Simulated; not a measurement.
# Ba2O6Ti2, r2SCAN +U: a self-consistent calculation at fixed positions

Program: an electronic-structure code (development build), plane waves with its own PAW datasets. The cell matches entry 4124842 of the Crystallography Open Database, at 0.987 times its volume per atom.

## Input

Lengths are in Å, energies in eV and positions fractional. Keys for the starting density, mixing and convergence are left out.

```yaml
crystal:
  lattice:
    - [4.01585105, 0.0, 4.01585105]
    - [0.0, 4.01585105, 0.0]
    - [4.01585105, 0.0, -4.01585105]
  atoms:
    - { symbol: Ba, position: [0.0, 0.0, 0.0] }
    - { symbol: Ba, position: [0.5, 0.0, 0.5] }
    - { symbol: O, position: [0.25, 0.5, 0.25] }
    - { symbol: O, position: [0.75, 0.5, 0.75] }
    - { symbol: O, position: [0.25, 0.5, 0.75] }
    - { symbol: O, position: [0.75, 0.5, 0.25] }
    - { symbol: O, position: [0.0, 0.0, 0.5] }
    - { symbol: O, position: [0.5, 0.0, 0.0] }
    - { symbol: Ti, position: [0.0, 0.5, 0.5] }
    - { symbol: Ti, position: [0.5, 0.5, 0.0] }
kpoints:
  mp_grid: { grid: [3, 5, 3], shift: [0.5, 0.0, 0.5] }
magnetization:
  spin_polarized: false
scf:
  occupations: { method: fermi_dirac }
hamiltonian:
  pseudopotentials: { kind: paw }
  xc: r2scan
  hubbard:
    projectors: all-electron-ortho-atomic
    sites: [{ species: Ti, l: d, u: 3.45, j: 0.69 }]
basis:
  ecutwfc: 500
```

## Result

- Free energy: -20362.8831 eV per cell, -2036.2883 eV per atom (its zero depends on the PAW datasets)
- Energy extrapolated to zero smearing: -20362.8831 eV per cell
- Valence electrons: 80
- k-points at the start of the run: 9
- Spin: not polarised

Electrons near each atom are the smooth valence density's integral over a sphere (radii in Å: Ba 1.40, O 0.95, Ti 1.40). The spheres may overlap, only waves up to 11 Å⁻¹ are summed, and the values aren't ionic charges.

| Atom | Electrons |
|---|---|
| Ba 1 | 7.44 |
| Ba 2 | 7.44 |
| O 3 | 5.75 |
| O 4 | 5.75 |
| O 5 | 5.75 |
| O 6 | 5.75 |
| O 7 | 5.75 |
| O 8 | 5.75 |
| Ti 9 | 11.50 |
| Ti 10 | 11.50 |

Eigenvalues of the Hubbard occupation matrices (for one spin):

- Ti 9 3d: 0.17 0.17 0.17 0.28 0.28
- Ti 10 3d: 0.17 0.17 0.17 0.28 0.28

Long-wave Fourier components of the smooth valence density, as its integral over the cell times exp(-iG·r), in electrons:

| h k l | d, Å | Re | Im |
|---|---|---|---|
| 0 1 0 | 4.016 | -16.9 | 0.00 |
| 1 0 1 | 4.016 | -16.9 | 0.00 |
| 1 0 -1 | 4.016 | -16.9 | 0.00 |
| 0 0 2 | 2.840 | 10.9 | 0.00 |
| 1 1 1 | 2.840 | 10.9 | 0.00 |
| 1 1 -1 | 2.840 | 10.9 | 0.00 |
| 1 -1 1 | 2.840 | 10.9 | 0.00 |
| 1 -1 -1 | 2.840 | 10.9 | 0.00 |
| 2 0 0 | 2.840 | 10.9 | 0.00 |
| 0 1 2 | 2.319 | 14.4 | 0.00 |
| 0 1 -2 | 2.319 | 14.4 | 0.00 |
| 2 1 0 | 2.319 | 14.4 | 0.00 |
| 2 -1 0 | 2.319 | 14.4 | 0.00 |
| 0 2 0 | 2.008 | 29.9 | 0.00 |

This state isn't known to be the ground state.
